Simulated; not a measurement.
# RuTmSn, PBE +U with spin-orbit coupling: a self-consistent calculation at fixed positions

Program: an electronic-structure code (development build), plane waves with its own PAW datasets. The cell is a known structure type with other elements put in, then strained and with its atoms displaced. It was generated, and needn't be a real material.

## Input

Lengths are in Å, energies in eV and positions fractional. Keys for the starting density, mixing and convergence are left out.

```yaml
crystal:
  lattice:
    - [-0.008777, 3.269086, 3.265075]
    - [3.266848, 0.002051, 3.254247]
    - [3.259397, 3.250807, 0.009502]
  atoms:
    - { symbol: Ru, position: [0.207912, 0.279932, 0.229467] }
    - { symbol: Tm, position: [0.530952, 0.489372, 0.460691] }
    - { symbol: Sn, position: [0.972878, 0.006441, 0.980646] }
kpoints:
  mp_grid: { grid: [5, 5, 5], shift: [0.5, 0.0, 0.0] }
magnetization:
  noncollinear: true
  spin_orbit: true
scf:
  occupations: { method: fermi_dirac }
hamiltonian:
  pseudopotentials: { kind: paw_fr }
  xc: pbe
  hubbard:
    projectors: all-electron-ortho-atomic
    sites: [{ species: Ru, l: d, u: 3.42, j: 0.41 }]
    double_counting: amf
basis:
  ecutwfc: 420
```

## Result

- Free energy: -24833.8533 eV per cell, -8277.9511 eV per atom (its zero depends on the PAW datasets)
- Energy extrapolated to zero smearing: -24833.6664 eV per cell
- Valence electrons: 53
- k-points at the start of the run: 63
- Spin: spinor wavefunctions, with every site's spin moment under 0.01 μB

Electrons near each atom are the smooth valence density's integral over a sphere (radii in Å: Ru 1.40, Tm 1.40, Sn 1.40). The spheres may overlap, only waves up to 11 Å⁻¹ are summed, and the values aren't ionic charges.

| Atom | Electrons |
|---|---|
| Ru 1 | 15.24 |
| Tm 2 | 20.93 |
| Sn 3 | 12.36 |

Eigenvalues of the Hubbard occupation matrices (spin and orbital together):

- Ru 1 4d: 0.71 0.71 0.73 0.73 0.76 0.76 0.81 0.81 0.81 0.81

Long-wave Fourier components of the smooth valence density, as its integral over the cell times exp(-iG·r), in electrons:

| h k l | d, Å | Re | Im |
|---|---|---|---|
| 1 0 0 | 3.779 | -4.71 | -6.11 |
| 1 1 1 | 3.766 | -10.5 | 11.6 |
| 0 1 0 | 3.763 | -10.1 | -12.9 |
| 0 0 1 | 3.751 | -6.03 | -14.6 |
| 0 1 1 | 3.268 | 14.0 | 6.42 |
| 1 0 1 | 3.259 | 15.2 | -0.64 |
| 1 1 0 | 3.255 | 14.5 | -1.76 |
| 1 -1 0 | 2.313 | 25.3 | 1.05 |
| 2 1 1 | 2.310 | 25.2 | 4.82 |
| 1 0 -1 | 2.306 | 25.2 | -4.34 |
| 1 2 1 | 2.305 | 26.2 | 3.87 |
| 1 1 2 | 2.302 | 24.8 | 9.33 |
| 0 1 -1 | 2.296 | 25.8 | -5.58 |
| 1 -1 -1 | 1.973 | -6.73 | 11.3 |

A later search on this cell and these settings reached a state 65 meV per atom lower, so the state above isn't the ground state. An open f shell has many self-consistent states, and a run often ends in a higher one.
